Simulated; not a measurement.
# Mg4I8, PBE: a self-consistent calculation at fixed positions

Program: an electronic-structure code (development build), plane waves with its own PAW datasets. The cell is a slab in vacuum. It was generated, and needn't be a real material.

## Input

Lengths are in Å, energies in eV and positions fractional. Keys for the starting density, mixing and convergence are left out.

```yaml
crystal:
  lattice:
    - [4.172969, 0.0, 0.0]
    - [-2.163014, -3.537277, 0.0]
    - [0.0, 0.0, 37.899149]
  atoms:
    - { symbol: Mg, position: [0.92458, 0.997947, 0.096357] }
    - { symbol: Mg, position: [0.909214, 0.937748, 0.274516] }
    - { symbol: Mg, position: [0.940221, 0.921884, 0.453966] }
    - { symbol: Mg, position: [0.745232, 0.815167, 0.637992] }
    - { symbol: I, position: [0.592376, 0.309126, 0.042259] }
    - { symbol: I, position: [0.611313, 0.334312, 0.226502] }
    - { symbol: I, position: [0.541281, 0.253407, 0.402185] }
    - { symbol: I, position: [0.46855, 0.132956, 0.606364] }
    - { symbol: I, position: [0.263244, 0.608641, 0.12565] }
    - { symbol: I, position: [0.251302, 0.604317, 0.318539] }
    - { symbol: I, position: [0.182385, 0.51816, 0.505333] }
    - { symbol: I, position: [0.098883, 0.417402, 0.682887] }
kpoints:
  mp_grid: { grid: [5, 5, 1], shift: [0.0, 0.0, 0.0] }
magnetization:
  spin_polarized: false
scf:
  occupations: { method: fermi_dirac }
  lower_state_search: "off"
hamiltonian:
  pseudopotentials: { kind: paw }
  xc: pbe
basis:
  ecutwfc: 420
```

## Result

- Free energy: -67808.8457 eV per cell, -5650.7371 eV per atom (its zero depends on the PAW datasets)
- Energy extrapolated to zero smearing: -67808.8447 eV per cell
- Valence electrons: 176
- k-points at the start of the run: 13
- Spin: not polarised

Electrons near each atom are the smooth valence density's integral over a sphere (radii in Å: Mg 1.40, I 1.40). The spheres may overlap, only waves up to 11 Å⁻¹ are summed, and the values aren't ionic charges.

| Atom | Electrons |
|---|---|
| Mg 1 | 9.06 |
| Mg 2 | 8.79 |
| Mg 3 | 8.66 |
| Mg 4 | 9.13 |
| I 5 | 15.10 |
| I 6 | 15.12 |
| I 7 | 15.10 |
| I 8 | 15.27 |
| I 9 | 15.29 |
| I 10 | 15.14 |
| I 11 | 15.09 |
| I 12 | 15.17 |

Long-wave Fourier components of the smooth valence density, as its integral over the cell times exp(-iG·r), in electrons:

| h k l | d, Å | Re | Im |
|---|---|---|---|
| 0 0 1 | 37.899 | -36.6 | -42.6 |
| 0 0 2 | 18.950 | 3.20 | -42.1 |
| 0 0 3 | 12.633 | 23.2 | -11.2 |
| 0 0 4 | 9.475 | -14.4 | -4.00 |
| 0 0 5 | 7.580 | -20.7 | -41.6 |
| 0 0 6 | 6.316 | -2.78 | 16.1 |
| 0 0 7 | 5.414 | -10.3 | 7.60 |
| 0 0 8 | 4.737 | 14.0 | -3.13 |
| 0 0 9 | 4.211 | -1.91 | -4.15 |
| 0 0 10 | 3.790 | 26.7 | -34.2 |
| 1 -1 0 | 3.628 | -9.10 | 2.41 |
| 1 -1 1 | 3.612 | -5.43 | -6.92 |
| 1 -1 -1 | 3.612 | 12.3 | -4.44 |
| 1 -1 2 | 3.563 | 9.19 | -5.94 |

This state isn't known to be the ground state.
